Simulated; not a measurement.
# Sb2Sm2, r2SCAN: a self-consistent calculation at fixed positions

Program: an electronic-structure code (development build), plane waves with its own PAW datasets. The cell matches entry 1539144 of the Crystallography Open Database, at 0.974 times its volume per atom.

## Input

Lengths are in Å, energies in eV and positions fractional. Keys for the starting density, mixing and convergence are left out.

```yaml
crystal:
  lattice:
    - [0.0, 3.09232398, 3.09232398]
    - [3.09232398, 0.0, 3.09232398]
    - [6.18464797, 6.18464797, 0.0]
  atoms:
    - { symbol: Sb, position: [0.0, 0.0, 0.0] }
    - { symbol: Sb, position: [0.0, 0.0, 0.5] }
    - { symbol: Sm, position: [0.5, 0.5, 0.25], spin: 5.0 }
    - { symbol: Sm, position: [0.5, 0.5, 0.75], spin: -5.0 }
kpoints:
  mp_grid: { grid: [5, 5, 3], shift: [0.5, 0.5, 0.5] }
magnetization:
  spin_polarized: true
scf:
  occupations: { method: gaussian, width: 0.0104 }
hamiltonian:
  pseudopotentials: { kind: paw }
  xc: r2scan
basis:
  ecutwfc: 500
```

## Result

- Free energy: -29519.2539 eV per cell, -7379.8135 eV per atom (its zero depends on the PAW datasets)
- Energy extrapolated to zero smearing: -29519.2534 eV per cell
- Valence electrons: 62
- k-points at the start of the run: 38 (the crystal's symmetry wasn't imposed)
- Spin: collinear
- Total spin moment of the cell: about -0.1 μB

Electrons near each atom are the smooth valence density's integral over a sphere (radii in Å: Sb 1.40, Sm 1.40). The spheres may overlap, only waves up to 11 Å⁻¹ are summed, and the values aren't ionic charges. The spin moments are the program's own, from other spheres that don't overlap.

| Atom | Electrons | Spin moment, μB |
|---|---|---|
| Sb 1 | 13.37 | -0.01 |
| Sb 2 | 13.37 | -0.01 |
| Sm 3 | 13.69 | 5.39 |
| Sm 4 | 13.70 | -5.40 |

Long-wave Fourier components of the smooth valence density, as its integral over the cell times exp(-iG·r), in electrons:

| h k l | d, Å | Re | Im |
|---|---|---|---|
| 0 0 2 | 3.571 | 0.36 | 0.00 |
| 1 1 2 | 3.571 | 0.36 | 0.00 |
| 0 1 0 | 3.571 | 0.37 | 0.00 |
| 1 0 0 | 3.571 | 0.37 | 0.00 |
| 0 1 2 | 3.092 | 36.1 | 0.00 |
| 1 0 2 | 3.092 | 36.1 | 0.00 |
| 1 1 0 | 3.092 | 36.1 | 0.00 |
| 1 0 3 | 2.381 | 0.00 | 0.03 |
| 1 1 -1 | 2.381 | 0.00 | 0.03 |
| 1 1 4 | 2.187 | 24.7 | 0.00 |
| 0 1 -2 | 2.187 | 24.7 | 0.00 |
| 1 0 -2 | 2.187 | 24.7 | 0.00 |
| 1 2 2 | 2.187 | 24.7 | 0.00 |
| 1 -1 0 | 2.187 | 24.8 | 0.00 |

This state isn't known to be the ground state. An open f shell has many self-consistent states, and a run often ends in a higher one.
